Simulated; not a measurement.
# S8Nb4Na4, PBE: a self-consistent calculation at fixed positions

Program: an electronic-structure code (development build), plane waves with its own PAW datasets. The cell is a slab in vacuum. It was generated, and needn't be a real material.

## Input

Lengths are in Å, energies in eV and positions fractional. Keys for the starting density, mixing and convergence are left out.

```yaml
crystal:
  lattice:
    - [14.881254, 0.0, 0.0]
    - [-0.062613, -3.30274, 0.0]
    - [0.0, 0.0, 16.534521]
  atoms:
    - { symbol: S, position: [0.141992, 0.410365, 0.027801] }
    - { symbol: S, position: [0.136944, 0.944677, 0.203881] }
    - { symbol: S, position: [0.641492, 0.911958, 0.08865] }
    - { symbol: S, position: [0.633859, 0.440426, 0.265475] }
    - { symbol: S, position: [0.356611, 0.435483, 0.030002] }
    - { symbol: S, position: [0.352243, 0.929868, 0.204662] }
    - { symbol: S, position: [0.857827, 0.893042, 0.088833] }
    - { symbol: S, position: [0.849953, 0.437233, 0.262406] }
    - { symbol: Nb, position: [0.24753, 0.440268, 0.147909] }
    - { symbol: Nb, position: [0.247122, 0.944161, 0.319471] }
    - { symbol: Nb, position: [0.749342, 0.428567, 0.145031] }
    - { symbol: Nb, position: [0.746117, 0.931504, 0.318737] }
    - { symbol: Na, position: [0.994959, 0.426511, 0.148579] }
    - { symbol: Na, position: [0.995562, 0.922027, 0.321605] }
    - { symbol: Na, position: [0.497846, 0.414341, 0.145027] }
    - { symbol: Na, position: [0.49391, 0.939934, 0.318262] }
kpoints:
  mp_grid: { grid: [2, 5, 1], shift: [0.0, 0.0, 0.0] }
magnetization:
  spin_polarized: false
scf:
  occupations: { method: fermi_dirac }
  lower_state_search: "off"
hamiltonian:
  pseudopotentials: { kind: paw }
  xc: pbe
basis:
  ecutwfc: 420
```

## Result

- Free energy: -31378.1044 eV per cell, -1961.1315 eV per atom (its zero depends on the PAW datasets)
- Energy extrapolated to zero smearing: -31377.8990 eV per cell
- Valence electrons: 136
- k-points at the start of the run: 6
- Spin: not polarised

Electrons near each atom are the smooth valence density's integral over a sphere (radii in Å: S 1.32, Nb 1.40, Na 1.40). The spheres may overlap, only waves up to 11 Å⁻¹ are summed, and the values aren't ionic charges.

| Atom | Electrons |
|---|---|
| S 1 | 5.03 |
| S 2 | 5.47 |
| S 3 | 5.36 |
| S 4 | 5.46 |
| S 5 | 5.04 |
| S 6 | 5.54 |
| S 7 | 5.37 |
| S 8 | 5.57 |
| Nb 9 | 11.39 |
| Nb 10 | 11.11 |
| Nb 11 | 11.37 |
| Nb 12 | 11.36 |
| Na 13 | 8.33 |
| Na 14 | 8.23 |
| Na 15 | 8.31 |
| Na 16 | 8.26 |

Long-wave Fourier components of the smooth valence density, as its integral over the cell times exp(-iG·r), in electrons:

| h k l | d, Å | Re | Im |
|---|---|---|---|
| 0 0 1 | 16.535 | 31.9 | -104 |
| 1 0 0 | 14.879 | -0.07 | -0.03 |
| 1 0 1 | 11.060 | 3.36 | -3.99 |
| 1 0 -1 | 11.060 | -3.31 | -4.25 |
| 0 0 2 | 8.267 | -41.6 | -25.5 |
| 2 0 0 | 7.439 | -21.7 | 0.00 |
| 1 0 2 | 7.227 | -0.79 | -5.06 |
| 1 0 -2 | 7.227 | 1.08 | -4.76 |
| 2 0 1 | 6.784 | -5.52 | 16.2 |
| 2 0 -1 | 6.784 | -5.65 | -15.9 |
| 2 0 2 | 5.530 | 6.00 | 4.24 |
| 2 0 -2 | 5.530 | 5.24 | -4.20 |
| 0 0 3 | 5.511 | 3.92 | -2.61 |
| 1 0 3 | 5.168 | 0.97 | 0.16 |

This state isn't known to be the ground state.
